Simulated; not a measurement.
# EuAg4In8, PBE: a self-consistent calculation at fixed positions

Program: an electronic-structure code (development build), plane waves with its own PAW datasets. The cell matches entry 1561974 of the Crystallography Open Database, at 0.990 times its volume per atom.

## Input

Lengths are in Å, energies in eV and positions fractional. Keys for the starting density, mixing and convergence are left out.

```yaml
crystal:
  lattice:
    - [0.0, 0.0, 5.729477]
    - [4.880051, -4.880051, 2.864738]
    - [4.880051, 4.880051, -2.864738]
  atoms:
    - { symbol: Eu, position: [0.0, 0.0, 0.0] }
    - { symbol: Ag, position: [0.5, 0.0, 0.5] }
    - { symbol: Ag, position: [0.5, 0.5, 0.0] }
    - { symbol: Ag, position: [0.0, 0.0, 0.5] }
    - { symbol: Ag, position: [0.0, 0.5, 0.0] }
    - { symbol: In, position: [0.0, 0.34717, 0.34717] }
    - { symbol: In, position: [0.34717, 0.65283, 0.34717] }
    - { symbol: In, position: [0.0, 0.65283, 0.65283] }
    - { symbol: In, position: [0.65283, 0.34717, 0.65283] }
    - { symbol: In, position: [0.5, 0.78803, 0.78803] }
    - { symbol: In, position: [0.28803, 0.21197, 0.78803] }
    - { symbol: In, position: [0.5, 0.21197, 0.21197] }
    - { symbol: In, position: [0.71197, 0.78803, 0.21197] }
kpoints:
  mp_grid: { grid: [4, 3, 3], shift: [0.5, 0.5, 0.5] }
magnetization:
  spin_polarized: false
scf:
  occupations: { method: fermi_dirac }
  lower_state_search: "off"
hamiltonian:
  pseudopotentials: { kind: paw }
  xc: pbe
basis:
  ecutwfc: 420
```

## Result

- Free energy: -83905.9099 eV per cell, -6454.3008 eV per atom (its zero depends on the PAW datasets)
- Energy extrapolated to zero smearing: -83905.4341 eV per cell
- Valence electrons: 197
- k-points at the start of the run: 12
- Spin: not polarised

Electrons near each atom are the smooth valence density's integral over a sphere (radii in Å: Eu 1.40, Ag 1.40, In 1.40). The spheres may overlap, only waves up to 11 Å⁻¹ are summed, and the values aren't ionic charges.

| Atom | Electrons |
|---|---|
| Eu 1 | 14.74 |
| Ag 2 | 18.18 |
| Ag 3 | 18.18 |
| Ag 4 | 18.18 |
| Ag 5 | 18.18 |
| In 6 | 11.50 |
| In 7 | 11.50 |
| In 8 | 11.50 |
| In 9 | 11.50 |
| In 10 | 11.58 |
| In 11 | 11.58 |
| In 12 | 11.58 |
| In 13 | 11.58 |

Long-wave Fourier components of the smooth valence density, as its integral over the cell times exp(-iG·r), in electrons:

| h k l | d, Å | Re | Im |
|---|---|---|---|
| 0 0 1 | 6.901 | -0.59 | 0.00 |
| 0 1 0 | 6.901 | -0.59 | 0.00 |
| 1 1 -1 | 4.941 | -3.45 | 0.00 |
| 1 0 0 | 4.941 | -3.46 | 0.00 |
| 1 0 -1 | 4.941 | -3.47 | 0.00 |
| 1 1 0 | 4.941 | -3.47 | 0.00 |
| 0 1 -1 | 4.880 | -35.3 | 0.00 |
| 0 1 1 | 4.880 | -35.3 | 0.00 |
| 1 1 -2 | 3.472 | 6.27 | 0.00 |
| 1 0 1 | 3.472 | 6.27 | 0.00 |
| 1 0 -2 | 3.472 | 6.27 | 0.00 |
| 1 1 1 | 3.472 | 6.27 | 0.00 |
| 1 2 -1 | 3.472 | 6.27 | 0.00 |
| 1 -1 0 | 3.472 | 6.27 | 0.00 |

This state isn't known to be the ground state.
